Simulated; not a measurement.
# YO4, r2SCAN: a self-consistent calculation at fixed positions

Program: an electronic-structure code (development build), plane waves with its own PAW datasets. The system is an isolated atom, molecule or cluster in a periodic box.

## Input

Lengths are in Å, energies in eV and positions fractional. Keys for the starting density, mixing and convergence are left out.

```yaml
crystal:
  lattice:
    - [9.487608, 0.0, 0.0]
    - [0.0, 10.481957, 0.0]
    - [0.0, 0.0, 10.498817]
  atoms:
    - { symbol: "Y", position: [0.494260055, 0.498450844, 0.499064732] }
    - { symbol: O, position: [0.372258902, 0.665509462, 0.525822417] }
    - { symbol: O, position: [0.62913309, 0.473312754, 0.666046618] }
    - { symbol: O, position: [0.630453144, 0.53245884, 0.333953382] }
    - { symbol: O, position: [0.369546856, 0.334490538, 0.47374528] }
kpoints:
  mp_grid: { grid: [1, 1, 1], shift: [0.0, 0.0, 0.0] }
magnetization:
  spin_polarized: false
scf:
  occupations: { method: gaussian, width: 0.1257 }
  lower_state_search: "off"
hamiltonian:
  pseudopotentials: { kind: paw }
  xc: r2scan
total_charge: 1
basis:
  ecutwfc: 500
```

## Result

- Free energy: -6109.7828 eV per cell, -1221.9566 eV per atom (its zero depends on the PAW datasets)
- Energy extrapolated to zero smearing: -6109.5725 eV per cell
- Valence electrons: 34
- k-points at the start of the run: 1
- Spin: not polarised

Electrons near each atom are the smooth valence density's integral over a sphere (radii in Å: Y 1.40, O 0.95). The spheres may overlap, only waves up to 11 Å⁻¹ are summed, and the values aren't ionic charges.

| Atom | Electrons |
|---|---|
| Y 1 | 9.10 |
| O 2 | 5.22 |
| O 3 | 5.19 |
| O 4 | 5.19 |
| O 5 | 5.23 |

Long-wave Fourier components of the smooth valence density, as its integral over the cell times exp(-iG·r), in electrons:

| h k l | d, Å | Re | Im |
|---|---|---|---|
| 0 0 1 | 10.499 | -26.8 | -0.07 |
| 0 1 0 | 10.482 | -26.7 | 0.12 |
| 1 0 0 | 9.488 | -25.2 | -0.31 |
| 0 1 1 | 7.418 | 20.3 | 0.00 |
| 0 1 -1 | 7.418 | 19.9 | -0.04 |
| 1 0 1 | 7.039 | 20.3 | 4.32 |
| 1 0 -1 | 7.039 | 20.3 | 4.28 |
| 1 1 0 | 7.034 | 20.0 | -3.75 |
| 1 -1 0 | 7.034 | 20.5 | -3.53 |
| 1 1 1 | 5.844 | -15.7 | 2.13 |
| 1 1 -1 | 5.844 | -15.5 | -2.70 |
| 1 -1 1 | 5.844 | -15.7 | -2.78 |
| 1 -1 -1 | 5.844 | -16.0 | 2.04 |
| 0 0 2 | 5.249 | 12.8 | 0.12 |

This state isn't known to be the ground state.
